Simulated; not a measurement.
# Ca2Ti2Si2O10, PBE: a self-consistent calculation at fixed positions

Program: an electronic-structure code (development build), plane waves with its own PAW datasets. The cell is strained, with displaced atoms. It was generated, and needn't be a real material.

## Input

Lengths are in Å, energies in eV and positions fractional. Keys for the starting density, mixing and convergence are left out.

```yaml
crystal:
  lattice:
    - [3.400185, 4.621917, 0.016485]
    - [3.267641, -4.52212, -0.100903]
    - [3.010607, -0.043018, -6.662822]
  atoms:
    - { symbol: Ca, position: [0.162902, 0.822102, 0.256576] }
    - { symbol: Ca, position: [0.831818, 0.200928, 0.704692] }
    - { symbol: Ti, position: [0.496474, 0.501664, 0.999241] }
    - { symbol: Ti, position: [0.518853, 0.478054, 0.508192] }
    - { symbol: Si, position: [0.215693, 0.824932, 0.712298] }
    - { symbol: Si, position: [0.828144, 0.245147, 0.22431] }
    - { symbol: O, position: [0.598632, 0.427688, 0.726055] }
    - { symbol: O, position: [0.439652, 0.525468, 0.286253] }
    - { symbol: O, position: [0.240054, 0.13481, 0.587724] }
    - { symbol: O, position: [0.881859, 0.746487, 0.912585] }
    - { symbol: O, position: [0.767624, 0.85971, 0.437997] }
    - { symbol: O, position: [0.109747, 0.234564, 0.105651] }
    - { symbol: O, position: [0.402146, 0.797551, 0.886393] }
    - { symbol: O, position: [0.182628, 0.594906, 0.640317] }
    - { symbol: O, position: [0.629554, 0.223719, 0.12477] }
    - { symbol: O, position: [0.819965, 0.420477, 0.362371] }
kpoints:
  mp_grid: { grid: [4, 4, 3], shift: [0.5, 0.5, 0.5] }
magnetization:
  spin_polarized: false
scf:
  occupations: { method: fermi_dirac }
  lower_state_search: "off"
hamiltonian:
  pseudopotentials: { kind: paw }
  xc: pbe
basis:
  ecutwfc: 420
```

## Result

- Free energy: -15596.7693 eV per cell, -974.7981 eV per atom (its zero depends on the PAW datasets)
- Energy extrapolated to zero smearing: -15596.7693 eV per cell
- Valence electrons: 112
- k-points at the start of the run: 24
- Spin: not polarised

Electrons near each atom are the smooth valence density's integral over a sphere (radii in Å: Ca 1.40, Ti 1.40, Si 1.40, O 0.95). The spheres may overlap, only waves up to 11 Å⁻¹ are summed, and the values aren't ionic charges.

| Atom | Electrons |
|---|---|
| Ca 1 | 8.42 |
| Ca 2 | 8.57 |
| Ti 3 | 11.27 |
| Ti 4 | 12.64 |
| Si 5 | 6.11 |
| Si 6 | 6.91 |
| O 7 | 5.81 |
| O 8 | 5.73 |
| O 9 | 5.82 |
| O 10 | 5.62 |
| O 11 | 5.60 |
| O 12 | 5.78 |
| O 13 | 5.71 |
| O 14 | 5.92 |
| O 15 | 5.95 |
| O 16 | 5.92 |

Long-wave Fourier components of the smooth valence density, as the integral over the cell of the density times exp(-iG·r), in electrons:

| h k l | d, Å | Re | Im |
|---|---|---|---|
| 0 0 1 | 6.622 | -4.88 | 0.36 |
| 1 0 0 | 5.128 | -13.7 | 3.17 |
| 1 0 1 | 4.968 | -3.03 | -3.41 |
| 0 1 0 | 4.953 | -21.8 | -2.89 |
| 0 1 1 | 4.909 | 1.62 | 2.71 |
| 1 -1 0 | 4.569 | 11.6 | -5.70 |
| 1 -1 -1 | 3.808 | 0.85 | 3.83 |
| 1 -1 1 | 3.715 | -4.77 | -0.01 |
| 1 0 -1 | 3.510 | -1.24 | -0.28 |
| 0 1 -1 | 3.417 | 3.31 | 1.91 |
| 0 1 2 | 3.374 | -30.1 | 0.54 |
| 1 0 2 | 3.359 | -23.2 | -0.43 |
| 1 1 1 | 3.331 | 0.17 | -1.95 |
| 0 0 2 | 3.311 | 0.83 | -5.02 |

This state isn't known to be the ground state.
